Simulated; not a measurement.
# O2Ho2S, revPBE0: a self-consistent calculation at fixed positions

Program: an electronic-structure code (development build), plane waves with its own PAW datasets. The cell is a known structure type with other elements put in, at an estimated volume. It was generated, and needn't be a real material.

## Input

Lengths are in Å, energies in eV and positions fractional. Keys for the starting density, mixing and convergence are left out.

```yaml
crystal:
  lattice:
    - [3.691828, 0.0, 0.0]
    - [-1.845914, 3.197218, 0.0]
    - [0.0, 0.0, 6.56131]
  atoms:
    - { symbol: O, position: [0.3333, 0.6667, 0.62] }
    - { symbol: O, position: [0.6667, 0.3333, 0.38] }
    - { symbol: Ho, position: [0.3333, 0.6667, 0.29] }
    - { symbol: Ho, position: [0.6667, 0.3333, 0.71] }
    - { symbol: S, position: [0.0, 0.0, 0.0] }
kpoints:
  mp_grid: { grid: [3, 3, 2], shift: [0, 0, 0] }
magnetization:
  spin_polarized: false
scf:
  occupations: { method: fermi_dirac }
hamiltonian:
  pseudopotentials: { kind: paw }
  xc: revpbe0
basis:
  ecutwfc: 420
```

## Result

The hybrid ran on the mesh above. Its free energy and density were then corrected to a 6×6×3 mesh, by adding the change that a revPBE run showed between the two meshes.

- Free energy: -24689.9986 eV per cell, -4937.9997 eV per atom (its zero depends on the PAW datasets)
- Valence electrons: 60
- k-points at the start of the run: 8
- Spin: not polarised

Electrons near each atom are the smooth valence density's integral over a sphere (radii in Å: O 0.95, Ho 1.40, S 1.32). The spheres may overlap, only waves up to 11 Å⁻¹ are summed, and the values aren't ionic charges.

| Atom | Electrons |
|---|---|
| O 1 | 5.84 |
| O 2 | 5.84 |
| Ho 3 | 19.03 |
| Ho 4 | 19.03 |
| S 5 | 5.52 |

Long-wave Fourier components of the smooth valence density, as its integral over the cell times exp(-iG·r), in electrons:

| h k l | d, Å | Re | Im |
|---|---|---|---|
| 0 0 1 | 6.561 | -12.4 | 0.00 |
| 0 0 2 | 3.281 | -21.2 | 0.00 |
| 0 1 0 | 3.197 | -15.9 | 0.00 |
| 1 0 0 | 3.197 | -15.9 | 0.00 |
| 1 -1 0 | 3.197 | -15.9 | 0.00 |
| 0 1 1 | 2.874 | 25.7 | 0.00 |
| 0 1 -1 | 2.874 | -7.51 | 0.00 |
| 1 0 1 | 2.874 | -7.51 | 0.00 |
| 1 0 -1 | 2.874 | 25.7 | 0.00 |
| 1 -1 1 | 2.874 | 25.6 | 0.00 |
| 1 -1 -1 | 2.874 | -7.49 | 0.00 |
| 0 1 2 | 2.290 | 7.87 | 0.00 |
| 0 1 -2 | 2.290 | 13.3 | 0.00 |
| 1 0 2 | 2.290 | 13.3 | 0.00 |

A later search on this cell and these settings reached a lower state, so the state above isn't the ground state.
